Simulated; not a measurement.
# Ni2K2Br6, a composed functional: a self-consistent calculation at fixed positions

Program: an electronic-structure code (development build), plane waves with its own PAW datasets. The cell is a known structure type with other elements put in, at an estimated volume. It was generated, and needn't be a real material.

## Input

Lengths are in Å, energies in eV and positions fractional. Keys for the starting density, mixing and convergence are left out.

```yaml
crystal:
  lattice:
    - [3.609454, 6.251754, 0.0]
    - [-3.609454, 6.251754, 0.0]
    - [0.0, 0.0, 6.166067]
  atoms:
    - { symbol: Ni, position: [0.0, 0.0, 0.0] }
    - { symbol: Ni, position: [0.0, 0.0, 0.5] }
    - { symbol: K, position: [0.3333, 0.3334, 0.75] }
    - { symbol: K, position: [0.6666, 0.6667, 0.25] }
    - { symbol: Br, position: [0.157, 0.686, 0.25] }
    - { symbol: Br, position: [0.314, 0.843, 0.75] }
    - { symbol: Br, position: [0.157, 0.157, 0.25] }
    - { symbol: Br, position: [0.843, 0.314, 0.75] }
    - { symbol: Br, position: [0.686, 0.157, 0.25] }
    - { symbol: Br, position: [0.843, 0.843, 0.75] }
kpoints:
  mp_grid: { grid: [2, 2, 2], shift: [0, 0, 0] }
magnetization:
  spin_polarized: false
scf:
  occupations: { method: fermi_dirac }
hamiltonian:
  pseudopotentials: { kind: paw }
  xc: { preset: r2scan0, exx: 0.274 }
basis:
  ecutwfc: 500
```

## Result

The hybrid ran on the mesh above. Its free energy and density were then corrected to a 3×3×3 mesh, by adding the change that an r2SCAN run showed between the two meshes.

- Free energy: -31532.4063 eV per cell, -3153.2406 eV per atom (its zero depends on the PAW datasets)
- Valence electrons: 96
- k-points at the start of the run: 6
- Spin: not polarised

Electrons near each atom are the smooth valence density's integral over a sphere (radii in Å: Ni 1.38, K 1.40, Br 1.40). The spheres may overlap, only waves up to 11 Å⁻¹ are summed, and the values aren't ionic charges.

| Atom | Electrons |
|---|---|
| Ni 1 | 17.40 |
| Ni 2 | 17.40 |
| K 3 | 7.78 |
| K 4 | 7.78 |
| Br 5 | 6.21 |
| Br 6 | 6.21 |
| Br 7 | 6.12 |
| Br 8 | 6.21 |
| Br 9 | 6.21 |
| Br 10 | 6.12 |

Long-wave Fourier components of the smooth valence density, as its integral over the cell times exp(-iG·r), in electrons:

| h k l | d, Å | Re | Im |
|---|---|---|---|
| 0 1 0 | 6.252 | 33.8 | 0.00 |
| 1 0 0 | 6.252 | 33.8 | 0.00 |
| 1 1 0 | 6.252 | 34.1 | 0.00 |
| 0 1 1 | 4.390 | 4.37 | 0.00 |
| 0 1 -1 | 4.390 | -4.37 | 0.00 |
| 1 0 1 | 4.390 | 4.37 | 0.00 |
| 1 0 -1 | 4.390 | -4.37 | 0.00 |
| 1 1 1 | 4.390 | -3.95 | 0.00 |
| 1 1 -1 | 4.390 | 3.95 | 0.00 |
| 1 -1 0 | 3.610 | 32.8 | 0.01 |
| 1 2 0 | 3.610 | 33.2 | 0.00 |
| 2 1 0 | 3.610 | 33.2 | 0.00 |
| 0 2 0 | 3.126 | 13.2 | 0.00 |
| 2 0 0 | 3.126 | 13.2 | 0.00 |

This state isn't known to be the ground state.
